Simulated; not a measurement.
# F6PdK2, a composed functional: a self-consistent calculation at fixed positions

Program: an electronic-structure code (development build), plane waves with its own PAW datasets. The cell is disordered. It was generated, and needn't be a real material.

## Input

Lengths are in Å, energies in eV and positions fractional. Keys for the starting density, mixing and convergence are left out.

```yaml
crystal:
  lattice:
    - [5.032595, 0.140947, -0.680891]
    - [0.730346, 5.975349, -0.666203]
    - [-0.234024, -0.350576, 4.796239]
  atoms:
    - { symbol: F, position: [0.22243, 0.879557, 0.569838] }
    - { symbol: F, position: [0.933091, 0.01069, 0.690462] }
    - { symbol: F, position: [0.554241, 0.364976, 0.089846] }
    - { symbol: F, position: [0.707141, 0.740799, 0.235162] }
    - { symbol: F, position: [0.310677, 0.745124, 0.047981] }
    - { symbol: F, position: [0.068694, 0.620488, 0.80525] }
    - { symbol: Pd, position: [0.550944, 0.008328, 0.90292] }
    - { symbol: K, position: [0.070707, 0.192205, 0.236423] }
    - { symbol: K, position: [0.575333, 0.511789, 0.630643] }
kpoints:
  mp_grid: { grid: [4, 3, 4], shift: [0.0, 0.0, 0.0] }
magnetization:
  spin_polarized: false
scf:
  occupations: { method: fermi_dirac }
  lower_state_search: "off"
hamiltonian:
  pseudopotentials: { kind: paw }
  xc: { exchange: r2scan, correlation: pbesol }
basis:
  ecutwfc: 500
```

## Result

- Free energy: -14945.8697 eV per cell, -1660.6522 eV per atom (its zero depends on the PAW datasets)
- Energy extrapolated to zero smearing: -14945.7457 eV per cell
- Valence electrons: 78
- k-points at the start of the run: 26
- Spin: not polarised

Electrons near each atom are the smooth valence density's integral over a sphere (radii in Å: F 0.96, Pd 1.40, K 1.40). The spheres may overlap, only waves up to 11 Å⁻¹ are summed, and the values aren't ionic charges.

| Atom | Electrons |
|---|---|
| F 1 | 6.63 |
| F 2 | 6.60 |
| F 3 | 6.69 |
| F 4 | 6.58 |
| F 5 | 6.51 |
| F 6 | 6.56 |
| Pd 7 | 16.84 |
| K 8 | 7.84 |
| K 9 | 7.87 |

Long-wave Fourier components of the smooth valence density, as its integral over the cell times exp(-iG·r), in electrons:

| h k l | d, Å | Re | Im |
|---|---|---|---|
| 0 1 0 | 5.898 | 12.5 | 9.76 |
| 1 0 0 | 4.950 | -11.6 | 1.12 |
| 0 0 1 | 4.670 | 14.2 | 9.47 |
| 1 1 0 | 4.064 | 5.62 | -1.32 |
| 0 1 -1 | 3.990 | 9.73 | -8.45 |
| 1 0 -1 | 3.702 | -15.3 | 2.53 |
| 1 -1 0 | 3.567 | -3.86 | -0.86 |
| 1 1 -1 | 3.516 | 1.44 | 6.68 |
| 0 1 1 | 3.402 | -1.51 | 5.57 |
| 1 0 1 | 3.157 | -12.2 | 1.98 |
| 0 2 0 | 2.949 | 7.21 | -1.49 |
| 1 -1 -1 | 2.857 | -17.8 | 17.1 |
| 1 -1 1 | 2.814 | -11.4 | -8.44 |
| 1 1 1 | 2.754 | -20.0 | 11.5 |

This state isn't known to be the ground state.
